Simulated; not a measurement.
# F2Tl2Be4O4, a composed functional: a self-consistent calculation at fixed positions

Program: an electronic-structure code (development build), plane waves with its own PAW datasets. The cell is a stack of two films. It was generated, and needn't be a real material.

## Input

Lengths are in Å, energies in eV and positions fractional. Keys for the starting density, mixing and convergence are left out.

```yaml
crystal:
  lattice:
    - [3.216569, 0.009741, 0.011888]
    - [0.012275, 4.049191, 0.010562]
    - [0.041355, 0.029157, 11.227399]
  atoms:
    - { symbol: F, position: [0.836678, 0.894017, 0.219094] }
    - { symbol: F, position: [0.326449, 0.371318, 0.378401] }
    - { symbol: Tl, position: [0.82363, 0.880846, 0.437458] }
    - { symbol: Tl, position: [0.320406, 0.37487, 0.14644] }
    - { symbol: Be, position: [0.969827, 0.238107, 0.661637] }
    - { symbol: Be, position: [0.478733, 0.248292, 0.851252] }
    - { symbol: Be, position: [0.463771, 0.731483, 0.733465] }
    - { symbol: Be, position: [0.957808, 0.749432, 0.91621] }
    - { symbol: O, position: [0.985412, 0.597603, 0.670553] }
    - { symbol: O, position: [0.459178, 0.641581, 0.856969] }
    - { symbol: O, position: [0.449841, 0.136362, 0.725431] }
    - { symbol: O, position: [0.977155, 0.087161, 0.90893] }
kpoints:
  mp_grid: { grid: [6, 5, 2], shift: [0.0, 0.0, 0.5] }
magnetization:
  spin_polarized: false
scf:
  occupations: { method: fermi_dirac, width: 0.0506 }
  lower_state_search: "off"
hamiltonian:
  pseudopotentials: { kind: paw }
  xc:
    exchange: { pbe: { weight: 1.0, kappa: 1.233, mu: 0.1256 } }
    correlation: { pbe: { weight: 1.0, beta: 0.0825 } }
basis:
  ecutwfc: 420
```

## Result

- Free energy: -26755.9880 eV per cell, -2229.6657 eV per atom (its zero depends on the PAW datasets)
- Energy extrapolated to zero smearing: -26755.9880 eV per cell
- Valence electrons: 72
- k-points at the start of the run: 30
- Spin: not polarised

Electrons near each atom are the smooth valence density's integral over a sphere (radii in Å: F 0.96, Tl 1.40, Be 1.31, O 0.95). The spheres may overlap, only waves up to 11 Å⁻¹ are summed, and the values aren't ionic charges.

| Atom | Electrons |
|---|---|
| F 1 | 6.63 |
| F 2 | 6.63 |
| Tl 3 | 11.17 |
| Tl 4 | 11.14 |
| Be 5 | 3.52 |
| Be 6 | 4.31 |
| Be 7 | 4.51 |
| Be 8 | 4.03 |
| O 9 | 5.79 |
| O 10 | 5.94 |
| O 11 | 5.89 |
| O 12 | 5.83 |

Long-wave Fourier components of the smooth valence density, as its integral over the cell times exp(-iG·r), in electrons:

| h k l | d, Å | Re | Im |
|---|---|---|---|
| 0 0 1 | 11.227 | -1.20 | -1.54 |
| 0 0 2 | 5.614 | -10.1 | 6.51 |
| 0 1 0 | 4.049 | 1.13 | -0.50 |
| 0 1 1 | 3.815 | -4.52 | -5.24 |
| 0 1 -1 | 3.803 | 0.06 | -5.31 |
| 0 0 3 | 3.742 | -8.21 | -7.88 |
| 0 1 2 | 3.292 | -1.05 | 8.40 |
| 0 1 -2 | 3.276 | 6.25 | -4.85 |
| 1 0 0 | 3.216 | 0.68 | -1.78 |
| 1 0 1 | 3.098 | -2.74 | -6.92 |
| 1 0 -1 | 3.086 | -3.16 | -4.00 |
| 0 0 4 | 2.807 | -12.4 | 22.2 |
| 1 0 2 | 2.800 | 2.17 | 1.21 |
| 1 0 -2 | 2.782 | 7.65 | 4.57 |

This state isn't known to be the ground state.
